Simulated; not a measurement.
# O6KClAs4, PBE: a self-consistent calculation at fixed positions

Program: an electronic-structure code (development build), plane waves with its own PAW datasets. The cell is strained, with displaced atoms. It was generated, and needn't be a real material.

## Input

Lengths are in Å, energies in eV and positions fractional. Keys for the starting density, mixing and convergence are left out.

```yaml
crystal:
  lattice:
    - [5.217168, -0.018271, -0.00317]
    - [-2.624407, 4.665793, -0.052445]
    - [-0.005361, -0.105485, 8.874264]
  atoms:
    - { symbol: O, position: [0.502789, 0.010412, 0.308135] }
    - { symbol: O, position: [0.505527, 0.503654, 0.310881] }
    - { symbol: O, position: [0.005246, 0.503354, 0.313256] }
    - { symbol: O, position: [0.003141, 0.507477, 0.689503] }
    - { symbol: O, position: [0.491676, 0.499255, 0.688717] }
    - { symbol: O, position: [0.495695, 0.992327, 0.687202] }
    - { symbol: K, position: [0.010406, 0.002327, 0.500353] }
    - { symbol: Cl, position: [0.991318, 0.986012, 0.997692] }
    - { symbol: As, position: [0.325289, 0.660209, 0.207861] }
    - { symbol: As, position: [0.660411, 0.321292, 0.198378] }
    - { symbol: As, position: [0.342219, 0.669382, 0.798259] }
    - { symbol: As, position: [0.663684, 0.334526, 0.791675] }
kpoints:
  mp_grid: { grid: [4, 4, 2], shift: [0.5, 0.0, 0.0] }
magnetization:
  spin_polarized: false
scf:
  occupations: { method: fermi_dirac }
  lower_state_search: "off"
hamiltonian:
  pseudopotentials: { kind: paw }
  xc: pbe
basis:
  ecutwfc: 420
```

## Result

- Free energy: -25447.2770 eV per cell, -2120.6064 eV per atom (its zero depends on the PAW datasets)
- Energy extrapolated to zero smearing: -25447.2770 eV per cell
- Valence electrons: 112
- k-points at the start of the run: 16
- Spin: not polarised

Electrons near each atom are the smooth valence density's integral over a sphere (radii in Å: O 0.95, K 1.40, Cl 1.28, As 1.40). The spheres may overlap, only waves up to 11 Å⁻¹ are summed, and the values aren't ionic charges.

| Atom | Electrons |
|---|---|
| O 1 | 5.79 |
| O 2 | 5.77 |
| O 3 | 5.80 |
| O 4 | 5.79 |
| O 5 | 5.83 |
| O 6 | 5.77 |
| K 7 | 7.78 |
| Cl 8 | 6.15 |
| As 9 | 15.18 |
| As 10 | 14.95 |
| As 11 | 15.16 |
| As 12 | 15.03 |

Long-wave Fourier components of the smooth valence density, as its integral over the cell times exp(-iG·r), in electrons:

| h k l | d, Å | Re | Im |
|---|---|---|---|
| 0 0 1 | 8.872 | 1.30 | 0.18 |
| 0 1 0 | 4.656 | -22.5 | 0.23 |
| 1 -1 0 | 4.565 | -22.7 | -0.30 |
| 1 0 0 | 4.538 | -23.5 | -0.88 |
| 0 0 2 | 4.436 | -50.6 | -0.45 |
| 0 1 -1 | 4.163 | -2.98 | 0.35 |
| 0 1 1 | 4.083 | -4.96 | -0.20 |
| 1 -1 1 | 4.076 | -4.19 | 1.18 |
| 1 0 -1 | 4.061 | -4.07 | 1.61 |
| 1 -1 -1 | 4.042 | -4.11 | -1.01 |
| 1 0 1 | 4.020 | -4.93 | 0.24 |
| 0 1 -2 | 3.250 | 34.3 | 0.41 |
| 1 -1 2 | 3.198 | 31.5 | 0.22 |
| 1 0 -2 | 3.192 | 32.6 | 0.33 |

This state isn't known to be the ground state.
